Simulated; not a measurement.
# Mn2NdSi2, PBE: a self-consistent calculation at fixed positions

Program: an electronic-structure code (development build), plane waves with its own PAW datasets. The cell matches entry 1538707 of the Crystallography Open Database, at 0.975 times its volume per atom.

## Input

Lengths are in Å, energies in eV and positions fractional. Keys for the starting density, mixing and convergence are left out.

```yaml
crystal:
  lattice:
    - [-1.99067038, 1.99067038, 5.22681125]
    - [1.99067038, -1.99067038, 5.22681125]
    - [1.99067038, 1.99067038, -5.22681125]
  atoms:
    - { symbol: Mn, position: [0.75, 0.25, 0.5] }
    - { symbol: Mn, position: [0.25, 0.75, 0.5] }
    - { symbol: Nd, position: [0.0, 0.0, 0.0] }
    - { symbol: Si, position: [0.378, 0.378, 0.0] }
    - { symbol: Si, position: [0.622, 0.622, 0.0] }
kpoints:
  mp_grid: { grid: [5, 5, 6], shift: [0.5, 0.5, 0.0] }
magnetization:
  spin_polarized: true
scf:
  occupations: { method: fermi_dirac }
hamiltonian:
  pseudopotentials: { kind: paw }
  xc: pbe
basis:
  ecutwfc: 420
```

## Result

- Free energy: -16403.1152 eV per cell, -3280.6230 eV per atom (its zero depends on the PAW datasets)
- Energy extrapolated to zero smearing: -16403.0304 eV per cell
- Valence electrons: 52
- k-points at the start of the run: 48
- Spin: collinear
- Total spin moment of the cell: about 0.5 μB

Electrons near each atom are the smooth valence density's integral over a sphere (radii in Å: Mn 1.40, Nd 1.40, Si 1.40). The spheres may overlap, only waves up to 11 Å⁻¹ are summed, and the values aren't ionic charges. The spin moments are the program's own, from other spheres that don't overlap.

| Atom | Electrons | Spin moment, μB |
|---|---|---|
| Mn 1 | 14.72 | 1.97 |
| Mn 2 | 14.72 | 1.97 |
| Nd 3 | 11.59 | -3.21 |
| Si 4 | 3.71 | -0.07 |
| Si 5 | 3.71 | -0.07 |

Long-wave Fourier components of the smooth valence density, as its integral over the cell times exp(-iG·r), in electrons:

| h k l | d, Å | Re | Im |
|---|---|---|---|
| 1 1 -1 | 5.227 | -15.6 | 0.00 |
| 0 1 0 | 3.721 | 5.75 | 0.00 |
| 0 1 -1 | 3.721 | 5.75 | 0.00 |
| 1 0 0 | 3.721 | 5.75 | 0.00 |
| 1 0 -1 | 3.721 | 5.75 | 0.00 |
| 0 0 1 | 2.815 | -12.2 | 0.00 |
| 1 -1 0 | 2.815 | -12.2 | 0.00 |
| 1 2 -2 | 2.622 | 6.35 | 0.00 |
| 1 2 -1 | 2.622 | 6.35 | 0.00 |
| 2 1 -2 | 2.622 | 6.35 | 0.00 |
| 2 1 -1 | 2.622 | 6.35 | 0.00 |
| 2 2 -2 | 2.613 | 22.8 | 0.00 |
| 0 2 -1 | 2.479 | 23.1 | 0.00 |
| 1 1 0 | 2.479 | 23.1 | 0.00 |

This state isn't known to be the ground state. An open f shell has many self-consistent states, and a run often ends in a higher one.
